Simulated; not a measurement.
# CuS2Na, PBE with spin-orbit coupling: a self-consistent calculation at fixed positions

Program: an electronic-structure code (development build), plane waves with its own PAW datasets. The cell is a known structure type with other elements put in, at an estimated volume. It was generated, and needn't be a real material.

## Input

Lengths are in Å, energies in eV and positions fractional. Keys for the starting density, mixing and convergence are left out.

```yaml
crystal:
  lattice:
    - [1.69195, 2.930542, 0.0]
    - [-1.69195, 2.930542, 0.0]
    - [0.0, -1.953691, 7.086034]
  atoms:
    - { symbol: Cu, position: [0.0, 0.0, 0.0], spin: 1, spin_axis: [0.0, -0.26579, 0.96403] }
    - { symbol: S, position: [0.61, 0.61, 0.83] }
    - { symbol: Na, position: [0.83, 0.83, 0.49] }
    - { symbol: S, position: [0.4, 0.4, 0.2] }
kpoints:
  mp_grid: { grid: [6, 6, 3], shift: [0.0, 0.0, 0.5] }
magnetization:
  noncollinear: true
  spin_orbit: true
scf:
  occupations: { method: fermi_dirac }
hamiltonian:
  pseudopotentials: { kind: paw_fr }
  xc: pbe
basis:
  ecutwfc: 420
```

## Result

- Free energy: -9917.2417 eV per cell, -2479.3104 eV per atom (its zero depends on the PAW datasets)
- Energy extrapolated to zero smearing: -9917.1787 eV per cell
- Valence electrons: 40
- k-points at the start of the run: 57
- Spin: spinor wavefunctions, with every site's spin moment under 0.01 μB

Electrons near each atom are the smooth valence density's integral over a sphere (radii in Å: Cu 1.40, S 1.32, Na 1.40). The spheres may overlap, only waves up to 11 Å⁻¹ are summed, and the values aren't ionic charges.

| Atom | Electrons |
|---|---|
| Cu 1 | 18.89 |
| S 2 | 5.34 |
| Na 3 | 8.28 |
| S 4 | 5.30 |

Long-wave Fourier components of the smooth valence density, as its integral over the cell times exp(-iG·r), in electrons:

| h k l | d, Å | Re | Im |
|---|---|---|---|
| 0 0 1 | 7.086 | 13.8 | -0.93 |
| 0 0 2 | 3.543 | 17.9 | 1.76 |
| 0 1 0 | 2.903 | 13.5 | 5.91 |
| 1 0 0 | 2.903 | 13.5 | 5.91 |
| 1 1 -1 | 2.903 | 13.5 | -5.91 |
| 0 1 -1 | 2.825 | 11.8 | -5.42 |
| 1 0 -1 | 2.825 | 11.8 | -5.42 |
| 1 1 0 | 2.825 | 11.8 | 5.42 |
| 0 1 1 | 2.566 | 7.50 | -5.21 |
| 1 0 1 | 2.566 | 7.50 | -5.21 |
| 1 1 -2 | 2.566 | 7.50 | 5.21 |
| 1 1 1 | 2.413 | 19.5 | -5.36 |
| 0 1 -2 | 2.413 | 19.5 | 5.36 |
| 1 0 -2 | 2.413 | 19.5 | 5.36 |

This state isn't known to be the ground state.
